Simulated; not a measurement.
# Pd4Lu4Pb2, r2SCAN0: a self-consistent calculation at fixed positions

Program: an electronic-structure code (development build), plane waves with its own PAW datasets. The cell is strained, with displaced atoms. It was generated, and needn't be a real material.

## Input

Lengths are in Å, energies in eV and positions fractional. Keys for the starting density, mixing and convergence are left out.

```yaml
crystal:
  lattice:
    - [7.867745, 0.071856, 0.045001]
    - [0.071856, 7.808155, -0.057718]
    - [0.020824, -0.026709, 3.622681]
  atoms:
    - { symbol: Pd, position: [0.385411, 0.869856, 0.966377] }
    - { symbol: Pd, position: [0.146519, 0.361742, 0.977228] }
    - { symbol: Pd, position: [0.621448, 0.114483, 0.990739] }
    - { symbol: Pd, position: [0.846204, 0.640471, 0.985414] }
    - { symbol: Lu, position: [0.162396, 0.65681, 0.486154] }
    - { symbol: Lu, position: [0.32608, 0.160493, 0.500882] }
    - { symbol: Lu, position: [0.828095, 0.316751, 0.473158] }
    - { symbol: Lu, position: [0.680645, 0.811893, 0.493998] }
    - { symbol: Pb, position: [0.999238, 0.995748, 0.99516] }
    - { symbol: Pb, position: [0.500203, 0.496589, 0.019801] }
kpoints:
  mp_grid: { grid: [1, 1, 3], shift: [0, 0, 0] }
magnetization:
  spin_polarized: false
scf:
  occupations: { method: fermi_dirac, width: 0.0502 }
hamiltonian:
  pseudopotentials: { kind: paw }
  xc: r2scan0
basis:
  ecutwfc: 500
```

## Result

The hybrid ran on the mesh above. Its free energy and density were then corrected to a 3×3×5 mesh, by adding the change that an r2SCAN run showed between the two meshes.

- Free energy: -110740.7385 eV per cell, -11074.0738 eV per atom (its zero depends on the PAW datasets)
- Valence electrons: 200
- k-points at the start of the run: 2
- Spin: not polarised

Electrons near each atom are the smooth valence density's integral over a sphere (radii in Å: Pd 1.40, Lu 1.40, Pb 1.40). The spheres may overlap, only waves up to 11 Å⁻¹ are summed, and the values aren't ionic charges.

| Atom | Electrons |
|---|---|
| Pd 1 | 17.43 |
| Pd 2 | 17.44 |
| Pd 3 | 17.44 |
| Pd 4 | 17.52 |
| Lu 5 | 22.70 |
| Lu 6 | 22.81 |
| Lu 7 | 22.69 |
| Lu 8 | 22.90 |
| Pb 9 | 12.09 |
| Pb 10 | 12.10 |

Long-wave Fourier components of the smooth valence density, as its integral over the cell times exp(-iG·r), in electrons:

| h k l | d, Å | Re | Im |
|---|---|---|---|
| 1 0 0 | 7.866 | -2.49 | 2.19 |
| 0 1 0 | 7.806 | 1.53 | 1.40 |
| 1 1 0 | 5.593 | -31.7 | -0.27 |
| 1 -1 0 | 5.491 | -18.6 | 1.49 |
| 2 0 0 | 3.933 | -30.7 | -0.62 |
| 0 2 0 | 3.903 | -28.0 | -6.27 |
| 0 0 1 | 3.622 | -4.34 | 0.48 |
| 2 1 0 | 3.539 | 22.3 | 5.53 |
| 1 2 0 | 3.522 | -18.8 | -8.37 |
| 2 -1 0 | 3.487 | -11.4 | 4.69 |
| 1 -2 0 | 3.471 | 11.4 | -8.17 |
| 1 0 1 | 3.305 | -1.72 | -1.18 |
| 0 1 -1 | 3.305 | 4.43 | -2.90 |
| 1 0 -1 | 3.276 | -9.19 | 1.81 |

This state isn't known to be the ground state.
